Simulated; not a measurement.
# Hg3S3P4Sc4, PBE: a self-consistent calculation at fixed positions

Program: an electronic-structure code (development build), plane waves with its own PAW datasets. The cell is a stack of two films. It was generated, and needn't be a real material.

## Input

Lengths are in Å, energies in eV and positions fractional. Keys for the starting density, mixing and convergence are left out.

```yaml
crystal:
  lattice:
    - [4.114772, 0.039156, -0.024047]
    - [2.023476, -3.399529, 0.012413]
    - [-0.140443, -0.164801, 22.743443]
  atoms:
    - { symbol: Hg, position: [0.368666, 0.911146, 0.051047] }
    - { symbol: Hg, position: [0.697312, 0.24868, 0.217372] }
    - { symbol: Hg, position: [0.059109, 0.615777, 0.384745] }
    - { symbol: S, position: [0.761625, 0.235855, 0.095077] }
    - { symbol: S, position: [0.050102, 0.582296, 0.263617] }
    - { symbol: S, position: [0.363159, 0.969232, 0.419776] }
    - { symbol: P, position: [0.609264, 0.80561, 0.524703] }
    - { symbol: P, position: [0.980542, 0.131395, 0.652423] }
    - { symbol: P, position: [0.260627, 0.478039, 0.768341] }
    - { symbol: P, position: [0.584234, 0.835843, 0.88884] }
    - { symbol: Sc, position: [0.25058, 0.440063, 0.592717] }
    - { symbol: Sc, position: [0.588172, 0.80585, 0.722677] }
    - { symbol: Sc, position: [0.053026, 0.088195, 0.832277] }
    - { symbol: Sc, position: [0.308497, 0.450204, 0.952919] }
kpoints:
  mp_grid: { grid: [5, 5, 1], shift: [0.5, 0.5, 0.5] }
magnetization:
  spin_polarized: false
scf:
  occupations: { method: fermi_dirac }
  lower_state_search: "off"
hamiltonian:
  pseudopotentials: { kind: paw }
  xc: pbe
basis:
  ecutwfc: 420
```

## Result

- Free energy: -55719.4443 eV per cell, -3979.9603 eV per atom (its zero depends on the PAW datasets)
- Energy extrapolated to zero smearing: -55719.3562 eV per cell
- Valence electrons: 142
- k-points at the start of the run: 13
- Spin: not polarised

Electrons near each atom are the smooth valence density's integral over a sphere (radii in Å: Hg 1.40, S 1.32, P 1.39, Sc 1.40). The spheres may overlap, only waves up to 11 Å⁻¹ are summed, and the values aren't ionic charges.

| Atom | Electrons |
|---|---|
| Hg 1 | 18.71 |
| Hg 2 | 18.55 |
| Hg 3 | 18.67 |
| S 4 | 5.31 |
| S 5 | 5.27 |
| S 6 | 5.38 |
| P 7 | 4.19 |
| P 8 | 4.56 |
| P 9 | 4.75 |
| P 10 | 4.70 |
| Sc 11 | 9.52 |
| Sc 12 | 9.65 |
| Sc 13 | 9.77 |
| Sc 14 | 9.40 |

Long-wave Fourier components of the smooth valence density, as its integral over the cell times exp(-iG·r), in electrons:

| h k l | d, Å | Re | Im |
|---|---|---|---|
| 0 0 1 | 22.741 | 8.67 | -8.74 |
| 0 0 2 | 11.370 | -3.66 | 1.87 |
| 0 0 3 | 7.580 | 9.75 | -9.20 |
| 0 0 4 | 5.685 | -1.20 | -1.05 |
| 0 0 5 | 4.548 | 27.8 | -14.7 |
| 0 0 6 | 3.790 | -29.5 | -35.2 |
| 1 0 0 | 3.555 | -3.37 | -14.4 |
| 1 0 -1 | 3.522 | -28.9 | 2.63 |
| 1 0 1 | 3.503 | -5.85 | -5.64 |
| 1 1 0 | 3.495 | -2.09 | 5.09 |
| 1 1 -1 | 3.456 | 1.23 | -8.43 |
| 1 1 1 | 3.453 | 26.7 | -28.3 |
| 0 1 0 | 3.418 | -1.26 | 1.90 |
| 1 0 -2 | 3.410 | -18.0 | -47.5 |

This state isn't known to be the ground state.
